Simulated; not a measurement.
# SnHgK2Se4, PBE: a self-consistent calculation at fixed positions

Program: an electronic-structure code (development build), plane waves with its own PAW datasets. The cell is disordered. It was generated, and needn't be a real material.

## Input

Lengths are in Å, energies in eV and positions fractional. Keys for the starting density, mixing and convergence are left out.

```yaml
crystal:
  lattice:
    - [6.774162, -0.405698, -0.208272]
    - [0.2177, 6.141095, -0.104472]
    - [-0.389307, -0.587439, 6.043911]
  atoms:
    - { symbol: Sn, position: [0.488291, 0.892815, 0.871436] }
    - { symbol: Hg, position: [0.171429, 0.553535, 0.740337] }
    - { symbol: K, position: [0.970211, 0.931153, 0.114094] }
    - { symbol: K, position: [0.706705, 0.393248, 0.84347] }
    - { symbol: Se, position: [0.329519, 0.301124, 0.1314] }
    - { symbol: Se, position: [0.204326, 0.103524, 0.597332] }
    - { symbol: Se, position: [0.55898, 0.046848, 0.395415] }
    - { symbol: Se, position: [0.847787, 0.802065, 0.58553] }
kpoints:
  mp_grid: { grid: [3, 3, 3], shift: [0.0, 0.5, 0.0] }
magnetization:
  spin_polarized: false
scf:
  occupations: { method: fermi_dirac }
  lower_state_search: "off"
hamiltonian:
  pseudopotentials: { kind: paw }
  xc: pbe
basis:
  ecutwfc: 420
```

## Result

- Free energy: -44791.3784 eV per cell, -5598.9223 eV per atom (its zero depends on the PAW datasets)
- Energy extrapolated to zero smearing: -44791.3128 eV per cell
- Valence electrons: 116
- k-points at the start of the run: 14
- Spin: not polarised

Electrons near each atom are the smooth valence density's integral over a sphere (radii in Å: Sn 1.40, Hg 1.40, K 1.40, Se 1.40). The spheres may overlap, only waves up to 11 Å⁻¹ are summed, and the values aren't ionic charges.

| Atom | Electrons |
|---|---|
| Sn 1 | 12.08 |
| Hg 2 | 18.54 |
| K 3 | 7.87 |
| K 4 | 7.85 |
| Se 5 | 14.82 |
| Se 6 | 14.81 |
| Se 7 | 14.80 |
| Se 8 | 14.88 |

Long-wave Fourier components of the smooth valence density, as its integral over the cell times exp(-iG·r), in electrons:

| h k l | d, Å | Re | Im |
|---|---|---|---|
| 1 0 0 | 6.759 | -6.33 | -17.7 |
| 0 1 0 | 6.101 | 18.9 | -1.19 |
| 0 0 1 | 6.019 | -8.92 | 23.6 |
| 1 0 -1 | 4.715 | -14.5 | -18.7 |
| 1 -1 0 | 4.609 | 6.82 | -3.94 |
| 0 1 -1 | 4.563 | 1.48 | 8.05 |
| 1 1 0 | 4.453 | -31.3 | 24.8 |
| 1 0 1 | 4.303 | -1.96 | 6.47 |
| 0 1 1 | 4.052 | -33.8 | -18.6 |
| 1 1 -1 | 3.861 | 5.24 | -2.94 |
| 1 -1 1 | 3.707 | -6.97 | -6.07 |
| 1 -1 -1 | 3.613 | 3.06 | 17.3 |
| 2 0 0 | 3.379 | -9.76 | -4.45 |
| 1 1 1 | 3.352 | 20.2 | -3.87 |

This state isn't known to be the ground state.
